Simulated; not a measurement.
# Tl3Er3Pd3, r2SCAN: a self-consistent calculation at fixed positions

Program: an electronic-structure code (development build), plane waves with its own PAW datasets. The cell matches entry 1524358 of the Crystallography Open Database, at 1.023 times its volume per atom.

## Input

Lengths are in Å, energies in eV and positions fractional. Keys for the starting density, mixing and convergence are left out.

```yaml
crystal:
  lattice:
    - [7.78103686, 0.0, 0.0]
    - [-3.89051843, 6.73857744, 0.0]
    - [0.0, 0.0, 3.73030283]
  atoms:
    - { symbol: Tl, position: [0.245, 0.0, 0.0] }
    - { symbol: Tl, position: [0.755, 0.755, 0.0] }
    - { symbol: Tl, position: [0.0, 0.245, 0.0] }
    - { symbol: Er, position: [0.585, 0.0, 0.5] }
    - { symbol: Er, position: [0.415, 0.415, 0.5] }
    - { symbol: Er, position: [0.0, 0.585, 0.5] }
    - { symbol: Pd, position: [0.3333, 0.6667, 0.0] }
    - { symbol: Pd, position: [0.6667, 0.3333, 0.0] }
    - { symbol: Pd, position: [0.0, 0.0, 0.5] }
kpoints:
  mp_grid: { grid: [3, 3, 5], shift: [0.0, 0.0, 0.0] }
magnetization:
  spin_polarized: false
scf:
  occupations: { method: fermi_dirac }
  lower_state_search: standard
hamiltonian:
  pseudopotentials: { kind: paw }
  xc: r2scan
basis:
  ecutwfc: 500
```

## Result

- Free energy: -91628.8606 eV per cell, -10180.9845 eV per atom (its zero depends on the PAW datasets)
- Energy extrapolated to zero smearing: -91628.2711 eV per cell
- Valence electrons: 159
- k-points at the start of the run: 23 (the crystal's symmetry wasn't imposed)
- Spin: not polarised

Electrons near each atom are the smooth valence density's integral over a sphere (radii in Å: Tl 1.40, Er 1.40, Pd 1.40). The spheres may overlap, only waves up to 11 Å⁻¹ are summed, and the values aren't ionic charges.

| Atom | Electrons |
|---|---|
| Tl 1 | 11.50 |
| Tl 2 | 11.50 |
| Tl 3 | 11.50 |
| Er 4 | 19.97 |
| Er 5 | 19.97 |
| Er 6 | 19.97 |
| Pd 7 | 17.36 |
| Pd 8 | 17.36 |
| Pd 9 | 17.60 |

Long-wave Fourier components of the smooth valence density, as its integral over the cell times exp(-iG·r), in electrons:

| h k l | d, Å | Re | Im |
|---|---|---|---|
| 0 1 0 | 6.739 | -2.35 | 0.00 |
| 1 0 0 | 6.739 | -2.35 | 0.00 |
| 1 -1 0 | 6.739 | -2.36 | 0.00 |
| 1 1 0 | 3.890 | 12.5 | 14.7 |
| 1 -2 0 | 3.890 | 12.5 | 14.7 |
| 2 -1 0 | 3.890 | 12.5 | -14.7 |
| 0 0 1 | 3.730 | -10.2 | 0.00 |
| 0 2 0 | 3.369 | 22.8 | 0.00 |
| 2 0 0 | 3.369 | 22.8 | 0.00 |
| 2 -2 0 | 3.369 | 22.8 | 0.00 |
| 0 1 1 | 3.264 | -5.94 | 0.00 |
| 0 1 -1 | 3.264 | -5.94 | 0.00 |
| 1 0 1 | 3.264 | -5.94 | 0.00 |
| 1 0 -1 | 3.264 | -5.94 | 0.00 |

This state isn't known to be the ground state.
